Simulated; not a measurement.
# HgNd, PBE: a self-consistent calculation at fixed positions

Program: an electronic-structure code (development build), plane waves with its own PAW datasets. The cell is disordered. It was generated, and needn't be a real material.

## Input

Lengths are in Å, energies in eV and positions fractional. Keys for the starting density, mixing and convergence are left out.

```yaml
crystal:
  lattice:
    - [4.059559, 0.296881, 0.463915]
    - [0.320206, 3.816703, 0.391865]
    - [-0.499472, 0.570763, 4.352996]
  atoms:
    - { symbol: Hg, position: [0.966697, 0.53045, 0.708616] }
    - { symbol: Nd, position: [0.422282, 0.858739, 0.157148] }
kpoints:
  mp_grid: { grid: [5, 5, 4], shift: [0.0, 0.0, 0.5] }
magnetization:
  spin_polarized: false
scf:
  occupations: { method: fermi_dirac }
  lower_state_search: "off"
hamiltonian:
  pseudopotentials: { kind: paw }
  xc: pbe
basis:
  ecutwfc: 420
```

## Result

- Free energy: -21143.2398 eV per cell, -10571.6199 eV per atom (its zero depends on the PAW datasets)
- Energy extrapolated to zero smearing: -21142.8880 eV per cell
- Valence electrons: 34
- k-points at the start of the run: 50
- Spin: not polarised

Electrons near each atom are the smooth valence density's integral over a sphere (radii in Å: Hg 1.40, Nd 1.40). The spheres may overlap, only waves up to 11 Å⁻¹ are summed, and the values aren't ionic charges.

| Atom | Electrons |
|---|---|
| Hg 1 | 18.60 |
| Nd 2 | 11.46 |

Long-wave Fourier components of the smooth valence density, as the integral over the cell of the density times exp(-iG·r), in electrons:

| h k l | d, Å | Re | Im |
|---|---|---|---|
| 0 0 1 | 4.310 | 1.04 | 7.49 |
| 1 0 0 | 4.038 | 7.17 | -0.95 |
| 0 1 0 | 3.703 | -9.16 | 9.08 |
| 0 1 1 | 3.176 | 7.83 | -13.7 |
| 1 1 0 | 2.991 | -13.7 | -6.61 |
| 1 0 -1 | 2.990 | -1.26 | -18.9 |
| 1 0 1 | 2.906 | -11.0 | 13.8 |
| 1 1 1 | 2.661 | -2.23 | -12.8 |
| 0 1 -1 | 2.545 | 3.03 | 14.5 |
| 1 -1 0 | 2.526 | -14.5 | -2.07 |
| 1 -1 -1 | 2.360 | -5.25 | 6.99 |
| 1 1 -1 | 2.294 | 5.41 | 5.95 |
| 0 0 2 | 2.155 | -8.99 | -7.84 |
| 0 1 2 | 2.072 | 9.34 | -0.53 |

This state isn't known to be the ground state. Spin polarisation was switched off, and a magnetic state may lie much lower.
